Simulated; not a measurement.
# Pr2H2Br2, PBE +U: a self-consistent calculation at fixed positions

Program: an electronic-structure code (development build), plane waves with its own PAW datasets. The cell is a known structure type with other elements put in, then strained and with its atoms displaced. It was generated, and needn't be a real material.

## Input

Lengths are in Å, energies in eV and positions fractional. Keys for the starting density, mixing and convergence are left out.

```yaml
crystal:
  lattice:
    - [4.181151, 0.039362, -0.002251]
    - [0.039362, 4.324402, -0.070435]
    - [-0.003857, -0.120703, 7.406609]
  atoms:
    - { symbol: Pr, position: [0.030476, 0.489155, 0.168319], spin: 2.0 }
    - { symbol: Pr, position: [0.524759, 0.007236, 0.852428], spin: 2.0 }
    - { symbol: H, position: [0.034721, 0.994181, 0.015921] }
    - { symbol: H, position: [0.508577, 0.567762, 0.001734] }
    - { symbol: Br, position: [0.045697, 0.47183, 0.705457] }
    - { symbol: Br, position: [0.493845, 0.984738, 0.292922] }
kpoints:
  mp_grid: { grid: [4, 4, 3], shift: [0.0, 0.0, 0.0] }
magnetization:
  spin_polarized: true
scf:
  occupations: { method: fermi_dirac, width: 0.0427 }
hamiltonian:
  pseudopotentials: { kind: paw }
  xc: pbe
  hubbard:
    projectors: all-electron-ortho-atomic
    sites: [{ species: Pr, l: f, u_eff: 5.22 }]
basis:
  ecutwfc: 420
```

## Result

- Free energy: -19472.1723 eV per cell, -3245.3620 eV per atom (its zero depends on the PAW datasets)
- Energy extrapolated to zero smearing: -19472.1704 eV per cell
- Valence electrons: 42
- k-points at the start of the run: 26
- Spin: collinear
- Total spin moment of the cell: about 6.0 μB

Electrons near each atom are the smooth valence density's integral over a sphere (radii in Å: Pr 1.40, H 0.66, Br 1.40). The spheres may overlap, only waves up to 11 Å⁻¹ are summed, and the values aren't ionic charges. The spin moments are the program's own, from other spheres that don't overlap.

| Atom | Electrons | Spin moment, μB |
|---|---|---|
| Pr 1 | 10.60 | 2.62 |
| Pr 2 | 10.61 | 2.55 |
| H 3 | 0.68 | 0.01 |
| H 4 | 0.68 | 0.00 |
| Br 5 | 6.13 | -0.01 |
| Br 6 | 6.16 | -0.01 |

Long-wave Fourier components of the smooth valence density, as its integral over the cell times exp(-iG·r), in electrons:

| h k l | d, Å | Re | Im |
|---|---|---|---|
| 0 0 1 | 7.404 | 10.8 | -0.91 |
| 0 1 0 | 4.322 | 0.14 | -0.94 |
| 1 0 0 | 4.181 | -0.25 | -1.91 |
| 0 1 -1 | 3.787 | 0.02 | -4.70 |
| 0 0 2 | 3.702 | -10.7 | 0.50 |
| 0 1 1 | 3.681 | 1.79 | 4.73 |
| 1 0 -1 | 3.641 | 0.39 | 4.94 |
| 1 0 1 | 3.639 | -2.04 | -4.54 |
| 1 1 0 | 3.033 | -16.0 | 1.32 |
| 1 -1 0 | 2.978 | -15.2 | 3.63 |
| 0 1 -2 | 2.858 | 1.77 | -11.8 |
| 1 1 -1 | 2.830 | -2.11 | 0.13 |
| 1 1 1 | 2.784 | -3.86 | 0.84 |
| 1 -1 1 | 2.784 | -3.15 | 1.19 |

This state isn't known to be the ground state. An open f shell has many self-consistent states, and a run often ends in a higher one.
